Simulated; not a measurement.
# K2La2Ti2O8, PBE: a self-consistent calculation at fixed positions

Program: an electronic-structure code (development build), plane waves with its own PAW datasets. The cell matches entry 2229871 of the Crystallography Open Database, at 1.045 times its volume per atom.

## Input

Lengths are in Å, energies in eV and positions fractional. Keys for the starting density, mixing and convergence are left out.

```yaml
crystal:
  lattice:
    - [3.89849, 0.0, 0.0]
    - [0.0, 3.89849, 0.0]
    - [0.0, 0.0, 13.669147]
  atoms:
    - { symbol: K, position: [0.25, 0.25, 0.595] }
    - { symbol: K, position: [0.75, 0.75, 0.405] }
    - { symbol: La, position: [0.25, 0.25, 0.89446] }
    - { symbol: La, position: [0.75, 0.75, 0.10554] }
    - { symbol: Ti, position: [0.75, 0.75, 0.74203] }
    - { symbol: Ti, position: [0.25, 0.25, 0.25797] }
    - { symbol: O, position: [0.75, 0.25, 0.7723] }
    - { symbol: O, position: [0.25, 0.75, 0.7723] }
    - { symbol: O, position: [0.25, 0.75, 0.2277] }
    - { symbol: O, position: [0.75, 0.25, 0.2277] }
    - { symbol: O, position: [0.25, 0.25, 0.3897] }
    - { symbol: O, position: [0.75, 0.75, 0.6103] }
    - { symbol: O, position: [0.25, 0.25, 0.0681] }
    - { symbol: O, position: [0.75, 0.75, 0.9319] }
kpoints:
  mp_grid: { grid: [5, 5, 2], shift: [0.5, 0.5, 0.5] }
magnetization:
  spin_polarized: false
scf:
  occupations: { method: fermi_dirac }
  lower_state_search: "off"
hamiltonian:
  pseudopotentials: { kind: paw }
  xc: pbe
basis:
  ecutwfc: 420
```

## Result

- Free energy: -25136.5137 eV per cell, -1795.4653 eV per atom (its zero depends on the PAW datasets)
- Energy extrapolated to zero smearing: -25136.5137 eV per cell
- Valence electrons: 112
- k-points at the start of the run: 6
- Spin: not polarised

Electrons near each atom are the smooth valence density's integral over a sphere (radii in Å: K 1.40, La 1.40, Ti 1.40, O 0.95). The spheres may overlap, only waves up to 11 Å⁻¹ are summed, and the values aren't ionic charges.

| Atom | Electrons |
|---|---|
| K 1 | 7.88 |
| K 2 | 7.88 |
| La 3 | 8.19 |
| La 4 | 8.19 |
| Ti 5 | 11.87 |
| Ti 6 | 11.87 |
| O 7 | 5.72 |
| O 8 | 5.72 |
| O 9 | 5.72 |
| O 10 | 5.72 |
| O 11 | 5.65 |
| O 12 | 5.65 |
| O 13 | 5.60 |
| O 14 | 5.60 |

Long-wave Fourier components of the smooth valence density, as its integral over the cell times exp(-iG·r), in electrons:

| h k l | d, Å | Re | Im |
|---|---|---|---|
| 0 0 1 | 13.669 | 5.83 | 0.00 |
| 0 0 2 | 6.835 | -23.5 | 0.00 |
| 0 0 3 | 4.556 | -0.14 | 0.00 |
| 0 1 1 | 3.749 | -13.8 | 0.00 |
| 0 1 -1 | 3.749 | 13.8 | 0.00 |
| 1 0 1 | 3.749 | -13.8 | 0.00 |
| 1 0 -1 | 3.749 | 13.8 | 0.00 |
| 0 0 4 | 3.417 | 4.37 | 0.00 |
| 0 1 2 | 3.386 | 2.83 | 0.00 |
| 0 1 -2 | 3.386 | -2.83 | 0.00 |
| 1 0 2 | 3.386 | 2.83 | 0.00 |
| 1 0 -2 | 3.386 | -2.83 | 0.00 |
| 0 1 3 | 2.962 | 14.5 | 0.00 |
| 0 1 -3 | 2.962 | -14.5 | 0.00 |

This state isn't known to be the ground state.
